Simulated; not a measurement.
# Re4Si4, r2SCAN: a self-consistent calculation at fixed positions

Program: an electronic-structure code (development build), plane waves with its own PAW datasets. The cell is strained, with displaced atoms. It was generated, and needn't be a real material.

## Input

Lengths are in Å, energies in eV and positions fractional. Keys for the starting density, mixing and convergence are left out.

```yaml
crystal:
  lattice:
    - [4.85347, -0.046229, 0.091414]
    - [-0.046229, 4.859891, -0.024506]
    - [0.091414, -0.024506, 4.746053]
  atoms:
    - { symbol: Re, position: [0.147187, 0.117869, 0.120051] }
    - { symbol: Re, position: [0.382772, 0.862415, 0.651197] }
    - { symbol: Re, position: [0.635666, 0.354274, 0.873151] }
    - { symbol: Re, position: [0.853955, 0.651299, 0.364988] }
    - { symbol: Si, position: [0.842302, 0.842474, 0.823444] }
    - { symbol: Si, position: [0.669149, 0.177997, 0.372453] }
    - { symbol: Si, position: [0.359371, 0.656932, 0.139082] }
    - { symbol: Si, position: [0.211613, 0.384976, 0.644959] }
kpoints:
  mp_grid: { grid: [4, 4, 4], shift: [0.5, 0.5, 0.0] }
magnetization:
  spin_polarized: false
scf:
  occupations: { method: fermi_dirac }
  lower_state_search: "off"
hamiltonian:
  pseudopotentials: { kind: paw }
  xc: r2scan
basis:
  ecutwfc: 500
```

## Result

- Free energy: -46080.6503 eV per cell, -5760.0813 eV per atom (its zero depends on the PAW datasets)
- Energy extrapolated to zero smearing: -46080.5763 eV per cell
- Valence electrons: 76
- k-points at the start of the run: 32
- Spin: not polarised

Electrons near each atom are the smooth valence density's integral over a sphere (radii in Å: Re 1.40, Si 1.40). The spheres may overlap, only waves up to 11 Å⁻¹ are summed, and the values aren't ionic charges.

| Atom | Electrons |
|---|---|
| Re 1 | 13.83 |
| Re 2 | 14.07 |
| Re 3 | 14.07 |
| Re 4 | 13.92 |
| Si 5 | 4.08 |
| Si 6 | 3.98 |
| Si 7 | 4.00 |
| Si 8 | 3.88 |

Long-wave Fourier components of the smooth valence density, as the integral over the cell of the density times exp(-iG·r), in electrons:

| h k l | d, Å | Re | Im |
|---|---|---|---|
| 0 1 0 | 4.859 | 1.55 | 1.56 |
| 1 0 0 | 4.850 | -3.09 | 0.86 |
| 0 0 1 | 4.743 | 1.64 | 1.61 |
| 1 -1 0 | 3.465 | 1.14 | -16.2 |
| 1 0 1 | 3.457 | 0.74 | -18.2 |
| 0 1 -1 | 3.411 | 0.63 | -16.4 |
| 1 1 0 | 3.401 | -0.06 | -14.5 |
| 0 1 1 | 3.378 | 1.73 | -15.8 |
| 1 0 -1 | 3.329 | -0.52 | 13.8 |
| 1 -1 1 | 2.845 | 6.24 | -14.2 |
| 1 1 1 | 2.790 | 10.4 | 8.50 |
| 1 -1 -1 | 2.754 | 9.65 | 10.1 |
| 1 1 -1 | 2.738 | 9.76 | -11.2 |
| 0 2 0 | 2.429 | -4.63 | 0.27 |

This state isn't known to be the ground state.
